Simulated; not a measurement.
# Pd4Sb4S4, r2SCAN: a self-consistent calculation at fixed positions

Program: an electronic-structure code (development build), plane waves with its own PAW datasets. The cell is a known structure type with other elements put in, at an estimated volume. It was generated, and needn't be a real material.

## Input

Lengths are in Å, energies in eV and positions fractional. Keys for the starting density, mixing and convergence are left out.

```yaml
crystal:
  lattice:
    - [6.116683, 0.0, 0.0]
    - [0.0, 6.116683, 0.0]
    - [0.0, 0.0, 6.116683]
  atoms:
    - { symbol: Pd, position: [0.2539, 0.7461, 0.2461] }
    - { symbol: Pd, position: [0.2461, 0.2539, 0.7461] }
    - { symbol: Pd, position: [0.7539, 0.7539, 0.7539] }
    - { symbol: Pd, position: [0.7461, 0.2461, 0.2539] }
    - { symbol: Sb, position: [0.12677, 0.12677, 0.12677] }
    - { symbol: Sb, position: [0.37323, 0.87323, 0.62677] }
    - { symbol: Sb, position: [0.62677, 0.37323, 0.87323] }
    - { symbol: Sb, position: [0.87323, 0.62677, 0.37323] }
    - { symbol: S, position: [0.63232, 0.86768, 0.13232] }
    - { symbol: S, position: [0.86768, 0.13232, 0.63232] }
    - { symbol: S, position: [0.13232, 0.63232, 0.86768] }
    - { symbol: S, position: [0.36768, 0.36768, 0.36768] }
kpoints:
  mp_grid: { grid: [3, 3, 3], shift: [0.0, 0.0, 0.0] }
magnetization:
  spin_polarized: false
scf:
  occupations: { method: cold, width: 0.1605 }
  lower_state_search: "off"
hamiltonian:
  pseudopotentials: { kind: paw }
  xc: r2scan
basis:
  ecutwfc: 500
```

## Result

- Free energy: -57567.5561 eV per cell, -4797.2963 eV per atom (its zero depends on the PAW datasets)
- Energy extrapolated to zero smearing: -57567.5625 eV per cell
- Valence electrons: 156
- k-points at the start of the run: 4
- Spin: not polarised

Electrons near each atom are the smooth valence density's integral over a sphere (radii in Å: Pd 1.40, Sb 1.40, S 1.32). The spheres may overlap, only waves up to 11 Å⁻¹ are summed, and the values aren't ionic charges.

| Atom | Electrons |
|---|---|
| Pd 1 | 17.58 |
| Pd 2 | 17.58 |
| Pd 3 | 17.58 |
| Pd 4 | 17.58 |
| Sb 5 | 13.18 |
| Sb 6 | 13.18 |
| Sb 7 | 13.18 |
| Sb 8 | 13.18 |
| S 9 | 5.38 |
| S 10 | 5.38 |
| S 11 | 5.38 |
| S 12 | 5.38 |

Long-wave Fourier components of the smooth valence density, as its integral over the cell times exp(-iG·r), in electrons:

| h k l | d, Å | Re | Im |
|---|---|---|---|
| 0 1 1 | 4.325 | 0.00 | -13.1 |
| 0 1 -1 | 4.325 | 0.00 | -13.1 |
| 1 0 1 | 4.325 | 0.00 | -13.1 |
| 1 0 -1 | 4.325 | 0.00 | 13.1 |
| 1 1 0 | 4.325 | 0.00 | -13.1 |
| 1 -1 0 | 4.325 | 0.00 | -13.1 |
| 1 1 1 | 3.531 | 9.59 | -32.3 |
| 1 1 -1 | 3.531 | 9.59 | 32.3 |
| 1 -1 1 | 3.531 | 9.59 | 32.3 |
| 1 -1 -1 | 3.531 | 9.59 | -32.3 |
| 0 0 2 | 3.058 | -49.1 | 0.00 |
| 0 2 0 | 3.058 | -49.1 | 0.00 |
| 2 0 0 | 3.058 | -49.1 | 0.00 |
| 0 1 2 | 2.736 | 0.00 | -28.6 |

This state isn't known to be the ground state.
